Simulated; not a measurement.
# Fe2Cl2O2, a composed functional: a self-consistent calculation at fixed positions

Program: an electronic-structure code (development build), plane waves with its own PAW datasets. The cell is strained, with displaced atoms. It was generated, and needn't be a real material.

## Input

Lengths are in Å, energies in eV and positions fractional. Keys for the starting density, mixing and convergence are left out.

```yaml
crystal:
  lattice:
    - [3.851385, -0.016392, -0.119901]
    - [-0.03344, 7.696478, -0.237163]
    - [-0.105512, -0.102306, 3.383539]
  atoms:
    - { symbol: Fe, position: [0.974278, 0.112986, 0.508329], spin: 4.0 }
    - { symbol: Fe, position: [0.51795, 0.880954, 0.996341], spin: 4.0 }
    - { symbol: Cl, position: [0.039098, 0.295431, 0.06319] }
    - { symbol: Cl, position: [0.506361, 0.700414, 0.470475] }
    - { symbol: O, position: [0.018868, 0.893146, 0.972331] }
    - { symbol: O, position: [0.516219, 0.096127, 0.485715] }
kpoints:
  mp_grid: { grid: [3, 1, 3], shift: [0, 0, 0] }
magnetization:
  spin_polarized: true
scf:
  occupations: { method: fermi_dirac }
  lower_state_search: full
hamiltonian:
  pseudopotentials: { kind: paw }
  xc:
    exchange: pbe
    correlation: pbe
    exx: [{ coeff: 0.23, omega: 1.081 }, { coeff: 0.137 }]
total_charge: -1
basis:
  ecutwfc: 420
```

## Result

The hybrid ran on the mesh above. Its free energy and density were then corrected to a 5×3×5 mesh, by adding the change that a PBE run showed between the two meshes.

- Free energy: -12247.5090 eV per cell, -2041.2515 eV per atom (its zero depends on the PAW datasets)
- Valence electrons: 59
- Spin: collinear
- Total spin moment of the cell: about 9.4 μB

Electrons near each atom are the smooth valence density's integral over a sphere (radii in Å: Fe 1.40, Cl 1.28, O 0.95). The spheres may overlap, only waves up to 11 Å⁻¹ are summed, and the values aren't ionic charges. The spin moments are the program's own, from other spheres that don't overlap.

| Atom | Electrons | Spin moment, μB |
|---|---|---|
| Fe 1 | 16.09 | 3.42 |
| Fe 2 | 15.98 | 3.51 |
| Cl 3 | 6.48 | 0.14 |
| Cl 4 | 6.50 | 0.14 |
| O 5 | 5.74 | 0.38 |
| O 6 | 5.78 | 0.38 |

Long-wave Fourier components of the smooth valence density, as its integral over the cell times exp(-iG·r), in electrons:

| h k l | d, Å | Re | Im |
|---|---|---|---|
| 0 1 0 | 7.685 | 27.9 | 0.72 |
| 1 0 0 | 3.846 | -0.26 | 2.46 |
| 0 2 0 | 3.843 | -1.97 | 0.12 |
| 1 -1 0 | 3.455 | 0.30 | 20.6 |
| 1 1 0 | 3.423 | 0.04 | -15.2 |
| 0 0 1 | 3.374 | -0.28 | -1.07 |
| 0 1 -1 | 3.162 | 0.95 | 12.4 |
| 0 1 1 | 3.022 | -1.56 | 15.4 |
| 1 -2 0 | 2.734 | -1.63 | 10.5 |
| 1 2 0 | 2.703 | 2.09 | -8.64 |
| 1 0 -1 | 2.619 | -6.88 | -2.98 |
| 0 2 -1 | 2.616 | -0.79 | 29.9 |
| 0 3 0 | 2.562 | -10.3 | -0.76 |
| 1 1 -1 | 2.510 | -11.3 | -2.38 |

This state isn't known to be the ground state.
